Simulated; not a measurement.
# TbP, r2SCAN: a self-consistent calculation at fixed positions

Program: an electronic-structure code (development build), plane waves with its own PAW datasets. The cell is a known structure type with other elements put in, at an estimated volume. It was generated, and needn't be a real material.

## Input

Lengths are in Å, energies in eV and positions fractional. Keys for the starting density, mixing and convergence are left out.

```yaml
crystal:
  lattice:
    - [0.0, 2.902638, 2.902638]
    - [2.902638, 0.0, 2.902638]
    - [2.902638, 2.902638, 0.0]
  atoms:
    - { symbol: Tb, position: [0.5, 0.5, 0.5] }
    - { symbol: P, position: [0.0, 0.0, 0.0] }
kpoints:
  mp_grid: { grid: [5, 5, 5], shift: [0.0, 0.0, 0.0] }
magnetization:
  spin_polarized: false
scf:
  occupations: { method: fermi_dirac, width: 0.0218 }
  lower_state_search: "off"
hamiltonian:
  pseudopotentials: { kind: paw }
  xc: r2scan
basis:
  ecutwfc: 500
```

## Result

- Free energy: -10712.6136 eV per cell, -5356.3068 eV per atom (its zero depends on the PAW datasets)
- Energy extrapolated to zero smearing: -10712.5865 eV per cell
- Valence electrons: 24
- k-points at the start of the run: 10
- Spin: not polarised

Electrons near each atom are the smooth valence density's integral over a sphere (radii in Å: Tb 1.40, P 1.39). The spheres may overlap, only waves up to 11 Å⁻¹ are summed, and the values aren't ionic charges.

| Atom | Electrons |
|---|---|
| Tb 1 | 16.74 |
| P 2 | 4.55 |

Long-wave Fourier components of the smooth valence density, as its integral over the cell times exp(-iG·r), in electrons:

| h k l | d, Å | Re | Im |
|---|---|---|---|
| 0 0 1 | 3.352 | -10.2 | 0.00 |
| 0 1 0 | 3.352 | -10.2 | 0.00 |
| 1 0 0 | 3.352 | -10.2 | 0.00 |
| 1 1 1 | 3.352 | -10.2 | 0.00 |
| 0 1 1 | 2.903 | 13.0 | 0.00 |
| 1 0 1 | 2.903 | 13.0 | 0.00 |
| 1 1 0 | 2.903 | 13.0 | 0.00 |
| 0 1 -1 | 2.053 | 8.28 | 0.00 |
| 1 0 -1 | 2.053 | 8.28 | 0.00 |
| 1 1 2 | 2.053 | 8.28 | 0.00 |
| 1 2 1 | 2.053 | 8.28 | 0.00 |
| 1 -1 0 | 2.053 | 8.28 | 0.00 |
| 2 1 1 | 2.053 | 8.28 | 0.00 |
| 0 1 2 | 1.750 | -6.38 | 0.00 |

A later search on this cell and these settings reached a state 608 meV per atom lower, so the state above isn't the ground state.
